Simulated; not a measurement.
# Cd6Bi6Zr, a composed functional: a self-consistent calculation at fixed positions

Program: an electronic-structure code (development build), plane waves with its own PAW datasets. The cell is a known structure type with other elements put in, then strained and with its atoms displaced. It was generated, and needn't be a real material.

## Input

Lengths are in Å, energies in eV and positions fractional. Keys for the starting density, mixing and convergence are left out.

```yaml
crystal:
  lattice:
    - [2.973063, 5.235597, 0.009245]
    - [-2.962407, 5.229445, -0.020038]
    - [0.046151, -0.009821, 9.472818]
  atoms:
    - { symbol: Cd, position: [0.538238, 0.434043, 0.284637] }
    - { symbol: Cd, position: [0.476409, 0.061361, 0.263596] }
    - { symbol: Cd, position: [0.965857, 0.567678, 0.261551] }
    - { symbol: Cd, position: [0.050512, 0.530103, 0.728578] }
    - { symbol: Cd, position: [0.506252, 0.956036, 0.783011] }
    - { symbol: Cd, position: [0.495159, 0.496912, 0.744518] }
    - { symbol: Bi, position: [0.379119, 0.318038, 0.500689] }
    - { symbol: Bi, position: [0.686811, 0.668243, 0.497449] }
    - { symbol: Zr, position: [0.985523, 0.991276, 0.480087] }
    - { symbol: Bi, position: [0.047043, 0.937321, 0.117276] }
    - { symbol: Bi, position: [0.006953, 0.085168, 0.851422] }
    - { symbol: Bi, position: [0.366094, 0.342721, 0.017101] }
    - { symbol: Bi, position: [0.645109, 0.661125, 0.991884] }
kpoints:
  mp_grid: { grid: [4, 4, 2], shift: [0.5, 0.0, 0.0] }
magnetization:
  spin_polarized: false
scf:
  occupations: { method: gaussian, width: 0.0298 }
  lower_state_search: "off"
hamiltonian:
  pseudopotentials: { kind: paw }
  xc:
    exchange: { pbe: { weight: 1.0, kappa: 0.974, mu: 0.1379 } }
    correlation: pbe
basis:
  ecutwfc: 420
```

## Result

- Free energy: -126779.1144 eV per cell, -9752.2396 eV per atom (its zero depends on the PAW datasets)
- Energy extrapolated to zero smearing: -126779.1127 eV per cell
- Valence electrons: 222
- k-points at the start of the run: 16
- Spin: not polarised

Electrons near each atom are the smooth valence density's integral over a sphere (radii in Å: Cd 1.40, Bi 1.40, Zr 1.40). The spheres may overlap, only waves up to 11 Å⁻¹ are summed, and the values aren't ionic charges.

| Atom | Electrons |
|---|---|
| Cd 1 | 19.11 |
| Cd 2 | 19.06 |
| Cd 3 | 18.93 |
| Cd 4 | 18.93 |
| Cd 5 | 19.02 |
| Cd 6 | 19.00 |
| Bi 7 | 13.17 |
| Bi 8 | 13.02 |
| Zr 9 | 9.80 |
| Bi 10 | 12.95 |
| Bi 11 | 13.01 |
| Bi 12 | 12.96 |
| Bi 13 | 12.99 |

Long-wave Fourier components of the smooth valence density, as its integral over the cell times exp(-iG·r), in electrons:

| h k l | d, Å | Re | Im |
|---|---|---|---|
| 0 0 1 | 9.473 | 1.12 | -0.51 |
| 1 1 0 | 5.232 | -18.8 | 14.1 |
| 1 0 0 | 5.167 | -31.0 | 0.20 |
| 0 1 0 | 5.158 | -26.3 | 0.00 |
| 0 0 2 | 4.736 | -45.6 | 14.2 |
| 1 1 -1 | 4.584 | -6.20 | -10.5 |
| 1 1 1 | 4.576 | 18.5 | -6.71 |
| 1 0 1 | 4.551 | 10.1 | -5.63 |
| 0 1 -1 | 4.548 | 19.0 | 4.32 |
| 1 0 -1 | 4.522 | -4.10 | -5.46 |
| 0 1 1 | 4.512 | 5.05 | -0.43 |
| 1 1 -2 | 3.515 | 7.47 | -7.41 |
| 1 1 2 | 3.508 | 26.9 | -10.9 |
| 0 1 -2 | 3.505 | 8.05 | -5.86 |

This state isn't known to be the ground state.
